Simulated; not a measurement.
# CoMn, PBE: a self-consistent calculation at fixed positions

Program: an electronic-structure code (development build), plane waves with its own PAW datasets. The cell is a known structure type with other elements put in, at an estimated volume. It was generated, and needn't be a real material.

## Input

Lengths are in Å, energies in eV and positions fractional. Keys for the starting density, mixing and convergence are left out.

```yaml
crystal:
  lattice:
    - [2.505644, 0.0, 0.0]
    - [-1.252822, 2.16995135, 0.0]
    - [0.0, 0.0, 4.05914328]
  atoms:
    - { symbol: Co, position: [0.333333333, 0.666666667, 0.25], spin: 2.37, spin_axis: [0.0, 0.0, 1.0] }
    - { symbol: Mn, position: [0.666666667, 0.333333333, 0.75], spin: 3.55, spin_axis: [0.65767, 0.0, 0.75331] }
kpoints:
  mp_grid: { grid: [8, 8, 5], shift: [0.0, 0.0, 0.0] }
magnetization:
  noncollinear: true
  spin_orbit: false
scf:
  occupations: { method: fermi_dirac, width: 0.076 }
hamiltonian:
  pseudopotentials: { kind: paw }
  xc: pbe
basis:
  ecutwfc: 420
```

## Result

The moments were held by a constraint that the input above leaves out: spin_locking {"lock_directions": true}.

- Free energy: -9024.8804 eV per cell, -4512.4402 eV per atom (its zero depends on the PAW datasets)
- Energy extrapolated to zero smearing: -9024.8540 eV per cell
- Valence electrons: 32
- k-points at the start of the run: 30
- Spin: spinor wavefunctions
- Total spin moment of the cell: about (0.0, 0.0, 0.3) μB

Electrons near each atom are the smooth valence density's integral over a sphere (radii in Å: Co 1.39, Mn 1.40). The spheres may overlap, only waves up to 11 Å⁻¹ are summed, and the values aren't ionic charges. The spin moments are the program's own, under a smooth weight round each atom that overlaps its neighbours', so an atom can show some of a neighbour's spin and they needn't add up to the total.

| Atom | Electrons | Spin moment (x, y, z), μB |
|---|---|---|
| Co 1 | 17.17 | 0.00, 0.00, 0.28 |
| Mn 2 | 15.08 | 0.00, 0.00, 0.00 |

Long-wave Fourier components of the smooth valence density, as its integral over the cell times exp(-iG·r), in electrons:

| h k l | d, Å | Re | Im |
|---|---|---|---|
| 0 0 1 | 4.059 | 0.00 | -2.15 |
| 0 1 0 | 2.170 | -9.10 | 1.86 |
| 1 0 0 | 2.170 | -9.10 | -1.86 |
| 1 -1 0 | 2.170 | -9.10 | 1.86 |
| 0 0 2 | 2.030 | -17.2 | 0.00 |
| 0 1 1 | 1.914 | 14.0 | 1.04 |
| 0 1 -1 | 1.914 | -14.0 | -1.04 |
| 1 0 1 | 1.914 | -14.0 | 1.04 |
| 1 0 -1 | 1.914 | 14.0 | -1.04 |
| 1 -1 1 | 1.914 | 14.0 | 1.04 |
| 1 -1 -1 | 1.914 | -14.0 | -1.04 |
| 0 1 2 | 1.482 | 6.01 | -1.63 |
| 0 1 -2 | 1.482 | 6.01 | -1.63 |
| 1 0 2 | 1.482 | 6.01 | 1.63 |
